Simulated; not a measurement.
# Br2Na2O4H8, a composed functional: a self-consistent calculation at fixed positions

Program: an electronic-structure code (development build), plane waves with its own PAW datasets. The cell is a known structure type with other elements put in, then strained and with its atoms displaced. It was generated, and needn't be a real material.

## Input

Lengths are in Å, energies in eV and positions fractional. Keys for the starting density, mixing and convergence are left out.

```yaml
crystal:
  lattice:
    - [5.37522, 0.076096, 0.117887]
    - [-2.593454, 6.197713, -0.242547]
    - [-0.851335, -3.182709, 5.884986]
  atoms:
    - { symbol: Br, position: [0.137323, 0.877739, 0.226419] }
    - { symbol: Br, position: [0.86083, 0.11627, 0.771711] }
    - { symbol: Na, position: [0.817571, 0.638554, 0.48227] }
    - { symbol: Na, position: [0.178674, 0.354501, 0.518689] }
    - { symbol: O, position: [0.383653, 0.512236, 0.287732] }
    - { symbol: O, position: [0.61107, 0.484241, 0.70925] }
    - { symbol: O, position: [0.223456, 0.72575, 0.711239] }
    - { symbol: O, position: [0.786235, 0.281916, 0.288492] }
    - { symbol: H, position: [0.381824, 0.847857, 0.733874] }
    - { symbol: H, position: [0.618682, 0.151981, 0.271387] }
    - { symbol: H, position: [0.216632, 0.746842, 0.854088] }
    - { symbol: H, position: [0.789404, 0.254841, 0.148013] }
    - { symbol: H, position: [0.275457, 0.384144, 0.153946] }
    - { symbol: H, position: [0.727001, 0.627724, 0.846616] }
    - { symbol: H, position: [0.346587, 0.632595, 0.280648] }
    - { symbol: H, position: [0.652517, 0.368921, 0.7133] }
kpoints:
  mp_grid: { grid: [4, 4, 3], shift: [0.5, 0.5, 0.5] }
magnetization:
  spin_polarized: false
scf:
  occupations: { method: fermi_dirac }
  lower_state_search: "off"
hamiltonian:
  pseudopotentials: { kind: paw }
  xc:
    exchange: { pbe: { weight: 1.0, kappa: 0.852, mu: 0.1485 } }
    correlation: { pbe: { weight: 1.0, beta: 0.0569 } }
basis:
  ecutwfc: 420
```

## Result

- Free energy: -10833.2369 eV per cell, -677.0773 eV per atom (its zero depends on the PAW datasets)
- Energy extrapolated to zero smearing: -10833.2369 eV per cell
- Valence electrons: 64
- k-points at the start of the run: 24
- Spin: not polarised

Electrons near each atom are the smooth valence density's integral over a sphere (radii in Å: Br 1.40, Na 1.40, O 0.95, H 0.66). The spheres may overlap, only waves up to 11 Å⁻¹ are summed, and the values aren't ionic charges.

| Atom | Electrons |
|---|---|
| Br 1 | 6.10 |
| Br 2 | 6.11 |
| Na 3 | 8.60 |
| Na 4 | 8.57 |
| O 5 | 6.16 |
| O 6 | 6.14 |
| O 7 | 6.16 |
| O 8 | 6.13 |
| H 9 | 1.33 |
| H 10 | 1.11 |
| H 11 | 1.18 |
| H 12 | 1.28 |
| H 13 | 1.36 |
| H 14 | 1.17 |
| H 15 | 1.18 |
| H 16 | 1.27 |

Long-wave Fourier components of the smooth valence density, as its integral over the cell times exp(-iG·r), in electrons:

| h k l | d, Å | Re | Im |
|---|---|---|---|
| 0 0 1 | 5.805 | -18.6 | 0.02 |
| 0 1 -1 | 5.583 | 16.9 | -0.14 |
| 0 1 0 | 5.403 | -16.4 | -0.10 |
| 1 -1 0 | 4.850 | 1.11 | 0.11 |
| 1 0 0 | 4.726 | 5.22 | -0.11 |
| 1 0 -1 | 4.423 | -1.21 | 0.25 |
| 1 -1 1 | 3.963 | -6.55 | 0.29 |
| 1 -1 -1 | 3.520 | -5.42 | -0.06 |
| 0 1 -2 | 3.347 | -4.22 | -0.30 |
| 1 1 -1 | 3.332 | 7.83 | 0.34 |
| 0 1 1 | 3.231 | 7.49 | 0.66 |
| 1 0 1 | 3.198 | -4.20 | -0.50 |
| 1 -2 1 | 3.193 | -9.67 | -0.56 |
| 0 2 -1 | 3.116 | -2.88 | 0.12 |

This state isn't known to be the ground state.
